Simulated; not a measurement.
# Mn2O4, CAM-B3LYP: a self-consistent calculation at fixed positions

Program: an electronic-structure code (development build), plane waves with its own PAW datasets. The cell is a known structure type with other elements put in, then strained and with its atoms displaced. It was generated, and needn't be a real material.

## Input

Lengths are in Å, energies in eV and positions fractional. Keys for the starting density, mixing and convergence are left out.

```yaml
crystal:
  lattice:
    - [0.031466, 3.761912, -0.021175]
    - [3.840935, 0.031466, -0.06273]
    - [2.014095, 1.922983, -4.757587]
  atoms:
    - { symbol: Mn, position: [0.125039, 0.870405, 0.255852], spin: 4.5 }
    - { symbol: Mn, position: [0.857604, 0.098563, 0.756396], spin: 4.5 }
    - { symbol: O, position: [0.883636, 0.681767, 0.691833] }
    - { symbol: O, position: [0.667555, 0.936308, 0.181105] }
    - { symbol: O, position: [0.116138, 0.317951, 0.325192] }
    - { symbol: O, position: [0.362539, 0.096205, 0.817554] }
kpoints:
  mp_grid: { grid: [5, 5, 4], shift: [0, 0, 0] }
magnetization:
  spin_polarized: true
scf:
  occupations: { method: cold, width: 0.0128 }
hamiltonian:
  pseudopotentials: { kind: paw }
  xc: cam_b3lyp
basis:
  ecutwfc: 420
```

## Result

- Free energy: -10085.0610 eV per cell, -1680.8435 eV per atom (its zero depends on the PAW datasets)
- Energy extrapolated to zero smearing: -10085.0610 eV per cell
- Valence electrons: 54
- k-points at the start of the run: 51
- Spin: collinear
- Total spin moment of the cell: about 6.0 μB

Electrons near each atom are the smooth valence density's integral over a sphere (radii in Å: Mn 1.40, O 0.95). The spheres may overlap, only waves up to 11 Å⁻¹ are summed, and the values aren't ionic charges. The spin moments are the program's own, from other spheres that don't overlap.

| Atom | Electrons | Spin moment, μB |
|---|---|---|
| Mn 1 | 15.00 | 2.76 |
| Mn 2 | 15.45 | 2.53 |
| O 3 | 5.71 | -0.03 |
| O 4 | 5.71 | -0.02 |
| O 5 | 5.68 | -0.06 |
| O 6 | 5.73 | -0.02 |

Long-wave Fourier components of the smooth valence density, as its integral over the cell times exp(-iG·r), in electrons:

| h k l | d, Å | Re | Im |
|---|---|---|---|
| 0 0 1 | 4.713 | 0.15 | 0.26 |
| 0 1 1 | 3.597 | 15.8 | 0.45 |
| 0 1 0 | 3.515 | 20.8 | 0.72 |
| 1 0 1 | 3.507 | -20.1 | -0.24 |
| 1 0 0 | 3.481 | 16.1 | 1.35 |
| 1 1 1 | 2.709 | -2.06 | -0.29 |
| 1 -1 0 | 2.665 | 1.81 | -0.01 |
| 0 1 2 | 2.472 | -7.54 | -0.94 |
| 1 0 2 | 2.425 | -4.13 | -0.42 |
| 1 0 -1 | 2.399 | 7.75 | 2.08 |
| 0 1 -1 | 2.394 | -4.25 | -1.10 |
| 1 1 2 | 2.381 | -3.69 | -3.32 |
| 0 0 2 | 2.357 | -26.8 | 1.81 |
| 1 -1 -1 | 2.335 | 2.88 | -0.48 |

This state isn't known to be the ground state.
